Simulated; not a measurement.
# Al6Ir2, a composed functional: a self-consistent calculation at fixed positions

Program: an electronic-structure code (development build), plane waves with its own PAW datasets. The cell is a known structure type with other elements put in, at an estimated volume. It was generated, and needn't be a real material.

## Input

Lengths are in Å, energies in eV and positions fractional. Keys for the starting density, mixing and convergence are left out.

```yaml
crystal:
  lattice:
    - [4.49162388, 0.0, 0.0]
    - [-2.24581143, 3.88986006, 0.0]
    - [0.0, 0.0, 8.12520769]
  atoms:
    - { symbol: Al, position: [0.3333, 0.6667, 0.583] }
    - { symbol: Al, position: [0.6666, 0.3333, 0.083] }
    - { symbol: Al, position: [0.3333, 0.6667, 0.917] }
    - { symbol: Al, position: [0.6667, 0.3334, 0.417] }
    - { symbol: Al, position: [0.0, 0.0, 0.25] }
    - { symbol: Al, position: [0.0, 0.0, 0.75] }
    - { symbol: Ir, position: [0.3333, 0.6667, 0.25] }
    - { symbol: Ir, position: [0.6666, 0.3333, 0.75] }
kpoints:
  mp_grid: { grid: [5, 5, 3], shift: [0.0, 0.0, 0.0] }
magnetization:
  spin_polarized: false
scf:
  occupations: { method: fermi_dirac, width: 0.0227 }
  lower_state_search: "off"
hamiltonian:
  pseudopotentials: { kind: paw }
  xc: { exchange: pbe, correlation: none }
basis:
  ecutwfc: 420
```

## Result

- Free energy: -26759.5270 eV per cell, -3344.9409 eV per atom (its zero depends on the PAW datasets)
- Energy extrapolated to zero smearing: -26759.5239 eV per cell
- Valence electrons: 52
- k-points at the start of the run: 38
- Spin: not polarised

Electrons near each atom are the smooth valence density's integral over a sphere (radii in Å: Al 1.40, Ir 1.40). The spheres may overlap, only waves up to 11 Å⁻¹ are summed, and the values aren't ionic charges.

| Atom | Electrons |
|---|---|
| Al 1 | 2.03 |
| Al 2 | 2.02 |
| Al 3 | 2.02 |
| Al 4 | 2.03 |
| Al 5 | 2.20 |
| Al 6 | 2.20 |
| Ir 7 | 15.98 |
| Ir 8 | 15.98 |

Long-wave Fourier components of the smooth valence density, as its integral over the cell times exp(-iG·r), in electrons:

| h k l | d, Å | Re | Im |
|---|---|---|---|
| 0 0 2 | 4.063 | -25.4 | 0.00 |
| 1 0 0 | 3.890 | -12.4 | 0.00 |
| 1 -1 0 | 3.890 | -12.4 | 0.00 |
| 0 1 0 | 3.890 | -12.4 | 0.00 |
| 1 0 1 | 3.509 | -18.3 | -0.01 |
| 1 0 -1 | 3.509 | 18.3 | 0.01 |
| 1 -1 1 | 3.509 | 18.3 | 0.01 |
| 1 -1 -1 | 3.509 | -18.3 | -0.01 |
| 0 1 1 | 3.509 | 18.4 | 0.00 |
| 0 1 -1 | 3.509 | -18.3 | 0.00 |
| 1 0 2 | 2.810 | 8.09 | 0.00 |
| 1 0 -2 | 2.810 | 8.09 | 0.00 |
| 1 -1 2 | 2.810 | 8.09 | 0.00 |
| 1 -1 -2 | 2.810 | 8.09 | 0.00 |

This state isn't known to be the ground state.
